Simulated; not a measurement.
# O8Mo2Sr4, r2SCAN: a self-consistent calculation at fixed positions

Program: an electronic-structure code (development build), plane waves with its own PAW datasets. The cell is a known structure type with other elements put in, then strained and with its atoms displaced. It was generated, and needn't be a real material.

## Input

Lengths are in Å, energies in eV and positions fractional. Keys for the starting density, mixing and convergence are left out.

```yaml
crystal:
  lattice:
    - [0.005176, 4.743294, 4.746739]
    - [4.746789, -0.006462, 4.758377]
    - [4.740155, 4.748299, 0.000171]
  atoms:
    - { symbol: O, position: [0.253886, 0.272938, 0.260932] }
    - { symbol: O, position: [0.295569, 0.729262, 0.741076] }
    - { symbol: O, position: [0.262876, 0.259112, 0.703362] }
    - { symbol: O, position: [0.738792, 0.304305, 0.729509] }
    - { symbol: O, position: [0.718849, 0.263501, 0.259587] }
    - { symbol: O, position: [0.743957, 0.746823, 0.732624] }
    - { symbol: O, position: [0.272982, 0.69855, 0.263304] }
    - { symbol: O, position: [0.742743, 0.736525, 0.289269] }
    - { symbol: Mo, position: [0.377813, 0.382637, 0.361238] }
    - { symbol: Mo, position: [0.616141, 0.629224, 0.62658] }
    - { symbol: Sr, position: [0.001532, 0.002592, 0.999548] }
    - { symbol: Sr, position: [0.495393, 0.008699, 0.989338] }
    - { symbol: Sr, position: [0.006841, 0.992961, 0.503428] }
    - { symbol: Sr, position: [0.996085, 0.492334, 0.00501] }
kpoints:
  mp_grid: { grid: [4, 4, 4], shift: [0.5, 0.5, 0.0] }
magnetization:
  spin_polarized: false
scf:
  occupations: { method: fermi_dirac }
  lower_state_search: "off"
hamiltonian:
  pseudopotentials: { kind: paw }
  xc: r2scan
basis:
  ecutwfc: 500
```

## Result

- Free energy: -28715.4310 eV per cell, -2051.1022 eV per atom (its zero depends on the PAW datasets)
- Energy extrapolated to zero smearing: -28715.2092 eV per cell
- Valence electrons: 116
- k-points at the start of the run: 32
- Spin: not polarised

Electrons near each atom are the smooth valence density's integral over a sphere (radii in Å: O 0.95, Mo 1.40, Sr 1.40). The spheres may overlap, only waves up to 11 Å⁻¹ are summed, and the values aren't ionic charges.

| Atom | Electrons |
|---|---|
| O 1 | 5.79 |
| O 2 | 5.85 |
| O 3 | 5.76 |
| O 4 | 5.81 |
| O 5 | 5.78 |
| O 6 | 5.75 |
| O 7 | 5.86 |
| O 8 | 5.77 |
| Mo 9 | 14.00 |
| Mo 10 | 14.00 |
| Sr 11 | 8.23 |
| Sr 12 | 8.21 |
| Sr 13 | 8.22 |
| Sr 14 | 8.23 |

Long-wave Fourier components of the smooth valence density, as its integral over the cell times exp(-iG·r), in electrons:

| h k l | d, Å | Re | Im |
|---|---|---|---|
| 0 1 0 | 5.491 | -7.45 | 0.03 |
| 1 1 1 | 5.481 | 6.67 | -0.49 |
| 0 0 1 | 5.481 | -5.76 | -0.23 |
| 1 0 0 | 5.473 | -6.17 | -0.49 |
| 1 1 0 | 4.753 | 0.70 | -0.61 |
| 1 0 1 | 4.749 | -0.26 | -0.93 |
| 0 1 1 | 4.741 | -1.01 | 0.48 |
| 0 1 -1 | 3.363 | 18.3 | -2.97 |
| 1 2 1 | 3.361 | -18.3 | -1.01 |
| 1 -1 0 | 3.356 | 18.4 | 1.42 |
| 2 1 1 | 3.355 | -17.5 | -0.79 |
| 1 1 2 | 3.355 | -17.9 | -1.40 |
| 1 0 -1 | 3.352 | 17.7 | 0.28 |
| 1 2 0 | 2.869 | 17.5 | 0.41 |

This state isn't known to be the ground state.
